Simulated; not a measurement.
# Cu2O4Cs2, r2SCAN: a self-consistent calculation at fixed positions

Program: an electronic-structure code (development build), plane waves with its own PAW datasets. The cell matches entry 1527507 of the Crystallography Open Database, at 1.037 times its volume per atom.

## Input

Lengths are in Å, energies in eV and positions fractional. Keys for the starting density, mixing and convergence are left out.

```yaml
crystal:
  lattice:
    - [2.64213893, 6.17005241, 0.0]
    - [2.64213893, -6.17005241, 0.0]
    - [0.0, 0.0, -5.49686375]
  atoms:
    - { symbol: Cu, position: [0.0, 0.0, 0.75] }
    - { symbol: Cu, position: [0.0, 0.0, 0.25] }
    - { symbol: O, position: [0.103, 0.897, 0.0] }
    - { symbol: O, position: [0.897, 0.103, 0.5] }
    - { symbol: O, position: [0.897, 0.103, 0.0] }
    - { symbol: O, position: [0.103, 0.897, 0.5] }
    - { symbol: Cs, position: [0.319, 0.681, 0.75] }
    - { symbol: Cs, position: [0.681, 0.319, 0.25] }
kpoints:
  mp_grid: { grid: [4, 4, 4], shift: [0.5, 0.5, 0.0] }
magnetization:
  spin_polarized: true
scf:
  occupations: { method: methfessel_paxton, width: 0.264 }
hamiltonian:
  pseudopotentials: { kind: paw }
  xc: r2scan
basis:
  ecutwfc: 500
```

## Result

- Free energy: -26907.1819 eV per cell, -3363.3977 eV per atom (its zero depends on the PAW datasets)
- Energy extrapolated to zero smearing: -26907.1824 eV per cell
- Valence electrons: 80
- k-points at the start of the run: 18
- Spin: collinear, with every site's spin moment under 0.01 μB

Electrons near each atom are the smooth valence density's integral over a sphere (radii in Å: Cu 1.40, O 0.95, Cs 1.40). The spheres may overlap, only waves up to 11 Å⁻¹ are summed, and the values aren't ionic charges.

| Atom | Electrons |
|---|---|
| Cu 1 | 19.54 |
| Cu 2 | 19.54 |
| O 3 | 5.60 |
| O 4 | 5.60 |
| O 5 | 5.60 |
| O 6 | 5.60 |
| Cs 7 | 6.69 |
| Cs 8 | 6.69 |

Long-wave Fourier components of the smooth valence density, as its integral over the cell times exp(-iG·r), in electrons:

| h k l | d, Å | Re | Im |
|---|---|---|---|
| 1 -1 0 | 6.170 | 32.6 | 0.00 |
| 0 1 0 | 4.858 | 46.4 | 0.00 |
| 1 0 0 | 4.858 | 46.4 | 0.00 |
| 1 -1 1 | 4.104 | -7.43 | 0.00 |
| 1 -1 -1 | 4.104 | 7.43 | 0.00 |
| 0 1 1 | 3.640 | -7.59 | 0.00 |
| 0 1 -1 | 3.640 | 7.59 | 0.00 |
| 1 0 1 | 3.640 | 7.59 | 0.00 |
| 1 0 -1 | 3.640 | -7.59 | 0.00 |
| 1 -2 0 | 3.246 | 29.5 | 0.00 |
| 2 -1 0 | 3.246 | 29.5 | 0.00 |
| 2 -2 0 | 3.085 | 12.2 | 0.00 |
| 1 -2 1 | 2.795 | -1.36 | 0.00 |
| 1 -2 -1 | 2.795 | 1.36 | 0.00 |

This state isn't known to be the ground state.
